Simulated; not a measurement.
# Si8Ta8Rh8, r2SCAN: a self-consistent calculation at fixed positions

Program: an electronic-structure code (development build), plane waves with its own PAW datasets. The cell is strained, with displaced atoms. It was generated, and needn't be a real material.

## Input

Lengths are in Å, energies in eV and positions fractional. Keys for the starting density, mixing and convergence are left out.

```yaml
crystal:
  lattice:
    - [6.409366, 3.797387, 0.006634]
    - [-6.313758, 3.634952, -0.032054]
    - [0.022176, -0.024755, 7.465418]
  atoms:
    - { symbol: Si, position: [0.021979, 0.244228, 0.65106] }
    - { symbol: Si, position: [0.517467, 0.725106, 0.628595] }
    - { symbol: Si, position: [0.724754, 0.026299, 0.127682] }
    - { symbol: Si, position: [0.235106, 0.522356, 0.127907] }
    - { symbol: Si, position: [0.751752, 0.498773, 0.882207] }
    - { symbol: Si, position: [0.255418, 0.954659, 0.887677] }
    - { symbol: Si, position: [0.462622, 0.209291, 0.357591] }
    - { symbol: Si, position: [0.986186, 0.784432, 0.369114] }
    - { symbol: Ta, position: [0.102451, 0.098309, 0.163528] }
    - { symbol: Ta, position: [0.652573, 0.632781, 0.154092] }
    - { symbol: Ta, position: [0.65069, 0.158727, 0.653672] }
    - { symbol: Ta, position: [0.111774, 0.614852, 0.671636] }
    - { symbol: Ta, position: [0.888384, 0.360801, 0.337139] }
    - { symbol: Ta, position: [0.384058, 0.866624, 0.339343] }
    - { symbol: Ta, position: [0.366181, 0.425006, 0.824366] }
    - { symbol: Ta, position: [0.874336, 0.893961, 0.839507] }
    - { symbol: Rh, position: [0.173034, 0.062363, 0.564314] }
    - { symbol: Rh, position: [0.697238, 0.544963, 0.561102] }
    - { symbol: Rh, position: [0.546831, 0.19842, 0.061542] }
    - { symbol: Rh, position: [0.037003, 0.67892, 0.052585] }
    - { symbol: Rh, position: [0.944943, 0.274599, 0.939752] }
    - { symbol: Rh, position: [0.466706, 0.80664, 0.90809] }
    - { symbol: Rh, position: [0.320251, 0.462714, 0.401975] }
    - { symbol: Rh, position: [0.765661, 0.923485, 0.422927] }
kpoints:
  mp_grid: { grid: [3, 3, 3], shift: [0.5, 0.5, 0.5] }
magnetization:
  spin_polarized: false
scf:
  occupations: { method: methfessel_paxton, width: 0.0254 }
  lower_state_search: "off"
hamiltonian:
  pseudopotentials: { kind: paw }
  xc: r2scan
basis:
  ecutwfc: 500
```

## Result

- Free energy: -136004.4680 eV per cell, -5666.8528 eV per atom (its zero depends on the PAW datasets)
- Energy extrapolated to zero smearing: -136004.4680 eV per cell
- Valence electrons: 272
- k-points at the start of the run: 14
- Spin: not polarised

Electrons near each atom are the smooth valence density's integral over a sphere (radii in Å: Si 1.40, Ta 1.40, Rh 1.40). The spheres may overlap, only waves up to 11 Å⁻¹ are summed, and the values aren't ionic charges.

| Atom | Electrons |
|---|---|
| Si 1 | 4.44 |
| Si 2 | 4.47 |
| Si 3 | 4.43 |
| Si 4 | 4.16 |
| Si 5 | 4.19 |
| Si 6 | 4.05 |
| Si 7 | 4.13 |
| Si 8 | 4.10 |
| Ta 9 | 11.22 |
| Ta 10 | 11.22 |
| Ta 11 | 11.15 |
| Ta 12 | 11.18 |
| Ta 13 | 11.13 |
| Ta 14 | 11.34 |
| Ta 15 | 11.30 |
| Ta 16 | 11.29 |
| Rh 17 | 16.68 |
| Rh 18 | 16.63 |
| Rh 19 | 16.77 |
| Rh 20 | 16.87 |
| Rh 21 | 16.90 |
| Rh 22 | 16.88 |
| Rh 23 | 16.64 |
| Rh 24 | 16.80 |

Long-wave Fourier components of the smooth valence density, as the integral over the cell of the density times exp(-iG·r), in electrons:

| h k l | d, Å | Re | Im |
|---|---|---|---|
| 0 0 1 | 7.465 | 2.08 | -0.55 |
| 1 0 0 | 6.489 | 1.65 | 8.30 |
| 1 -1 0 | 6.360 | 3.35 | 10.3 |
| 0 1 0 | 6.345 | -1.26 | 2.57 |
| 1 0 -1 | 4.904 | 4.23 | -1.14 |
| 1 0 1 | 4.891 | 4.70 | 2.35 |
| 0 1 -1 | 4.856 | 2.22 | 2.06 |
| 1 -1 1 | 4.856 | -25.1 | -1.36 |
| 1 -1 -1 | 4.827 | -20.0 | 1.59 |
| 0 1 1 | 4.814 | 0.69 | -1.77 |
| 0 0 2 | 3.733 | 31.5 | 7.26 |
| 2 -1 0 | 3.724 | 3.39 | -5.30 |
| 1 1 0 | 3.715 | 2.56 | -1.59 |
| 1 -2 0 | 3.643 | 2.38 | -1.66 |

This state isn't known to be the ground state.
